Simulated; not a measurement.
# Ru2Si2Gd2, PBE: a self-consistent calculation at fixed positions

Program: an electronic-structure code (development build), plane waves with its own PAW datasets. The cell matches entry 1536480 of the Crystallography Open Database, at 1.017 times its volume per atom.

## Input

Lengths are in Å, energies in eV and positions fractional. Keys for the starting density, mixing and convergence are left out.

```yaml
crystal:
  lattice:
    - [4.197008, 0.0, 0.0]
    - [0.0, 4.197008, 0.0]
    - [0.0, 0.0, 6.62389]
  atoms:
    - { symbol: Ru, position: [0.75, 0.25, 0.0] }
    - { symbol: Ru, position: [0.25, 0.75, 0.0] }
    - { symbol: Si, position: [0.25, 0.25, 0.175] }
    - { symbol: Si, position: [0.75, 0.75, 0.825] }
    - { symbol: Gd, position: [0.25, 0.25, 0.679] }
    - { symbol: Gd, position: [0.75, 0.75, 0.321] }
kpoints:
  mp_grid: { grid: [4, 4, 3], shift: [0.5, 0.5, 0.5] }
magnetization:
  spin_polarized: false
scf:
  occupations: { method: fermi_dirac }
  lower_state_search: "off"
hamiltonian:
  pseudopotentials: { kind: paw }
  xc: pbe
basis:
  ecutwfc: 420
```

## Result

- Free energy: -31684.0204 eV per cell, -5280.6701 eV per atom (its zero depends on the PAW datasets)
- Energy extrapolated to zero smearing: -31683.1806 eV per cell
- Valence electrons: 76
- k-points at the start of the run: 6
- Spin: not polarised

Electrons near each atom are the smooth valence density's integral over a sphere (radii in Å: Ru 1.40, Si 1.40, Gd 1.40). The spheres may overlap, only waves up to 11 Å⁻¹ are summed, and the values aren't ionic charges.

| Atom | Electrons |
|---|---|
| Ru 1 | 15.52 |
| Ru 2 | 15.52 |
| Si 3 | 3.86 |
| Si 4 | 3.86 |
| Gd 5 | 15.91 |
| Gd 6 | 15.91 |

Long-wave Fourier components of the smooth valence density, as its integral over the cell times exp(-iG·r), in electrons:

| h k l | d, Å | Re | Im |
|---|---|---|---|
| 0 0 1 | 6.624 | 18.0 | 0.00 |
| 0 1 1 | 3.545 | 18.7 | 0.00 |
| 0 1 -1 | 3.545 | -18.7 | 0.00 |
| 1 0 1 | 3.545 | 18.7 | 0.00 |
| 1 0 -1 | 3.545 | -18.7 | 0.00 |
| 0 0 2 | 3.312 | 4.86 | 0.00 |
| 1 1 0 | 2.968 | -3.82 | 0.00 |
| 1 -1 0 | 2.968 | 3.82 | 0.00 |
| 1 1 1 | 2.708 | 25.1 | 0.00 |
| 1 1 -1 | 2.708 | 25.1 | 0.00 |
| 1 -1 1 | 2.708 | -25.1 | 0.00 |
| 1 -1 -1 | 2.708 | -25.1 | 0.00 |
| 0 1 2 | 2.600 | -15.3 | 0.00 |
| 0 1 -2 | 2.600 | 15.3 | 0.00 |

This state isn't known to be the ground state.
